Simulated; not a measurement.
# Au2Ag2, PBEsol: a self-consistent calculation at fixed positions

Program: an electronic-structure code (development build), plane waves with its own PAW datasets. The cell is a known structure type with other elements put in, at an estimated volume, with no exact symmetry. It was generated, and needn't be a real material.

## Input

Lengths are in Å, energies in eV and positions fractional. Keys for the starting density, mixing and convergence are left out.

```yaml
crystal:
  lattice:
    - [2.91143536, 0.00107664, -0.00402725]
    - [0.00139755, 3.69258439, 0.02271442]
    - [-0.0088746, 0.03855796, 6.2701248]
  atoms:
    - { symbol: Au, position: [0.489939, 0.510891, 0.774657] }
    - { symbol: Ag, position: [0.507392, 0.001248, 0.539173] }
    - { symbol: Ag, position: [0.991809, 0.504604, 0.468012] }
    - { symbol: Au, position: [0.994928, 0.001025, 0.219575] }
kpoints:
  mp_grid: { grid: [6, 5, 3], shift: [0.0, 0.0, 0.0] }
magnetization:
  spin_polarized: false
scf:
  occupations: { method: fermi_dirac }
  lower_state_search: "off"
hamiltonian:
  pseudopotentials: { kind: paw }
  xc: pbesol
basis:
  ecutwfc: 420
```

## Result

- Free energy: -41051.7790 eV per cell, -10262.9448 eV per atom (its zero depends on the PAW datasets)
- Energy extrapolated to zero smearing: -41051.7683 eV per cell
- Valence electrons: 76
- k-points at the start of the run: 46
- Spin: not polarised

Electrons near each atom are the smooth valence density's integral over a sphere (radii in Å: Au 1.40, Ag 1.40). The spheres may overlap, only waves up to 11 Å⁻¹ are summed, and the values aren't ionic charges.

| Atom | Electrons |
|---|---|
| Au 1 | 18.29 |
| Ag 2 | 19.32 |
| Ag 3 | 19.32 |
| Au 4 | 18.15 |

Long-wave Fourier components of the smooth valence density, as its integral over the cell times exp(-iG·r), in electrons:

| h k l | d, Å | Re | Im |
|---|---|---|---|
| 0 0 1 | 6.270 | -27.5 | 0.85 |
| 0 1 0 | 3.692 | 0.04 | 1.15 |
| 0 1 1 | 3.199 | -0.24 | -18.6 |
| 0 1 -1 | 3.165 | 1.37 | 18.1 |
| 0 0 2 | 3.135 | 0.50 | -1.89 |
| 1 0 0 | 2.911 | 0.01 | 0.85 |
| 1 0 -1 | 2.643 | -0.69 | 24.2 |
| 1 0 1 | 2.638 | 1.22 | -26.4 |
| 0 1 2 | 2.404 | -0.56 | -15.4 |
| 0 1 -2 | 2.375 | 0.17 | 14.5 |
| 1 1 0 | 2.287 | -2.33 | 0.49 |
| 1 -1 0 | 2.285 | -2.38 | 1.06 |
| 1 -1 -1 | 2.154 | 21.5 | 1.02 |
| 1 1 1 | 2.152 | 20.6 | -0.60 |

This state isn't known to be the ground state.
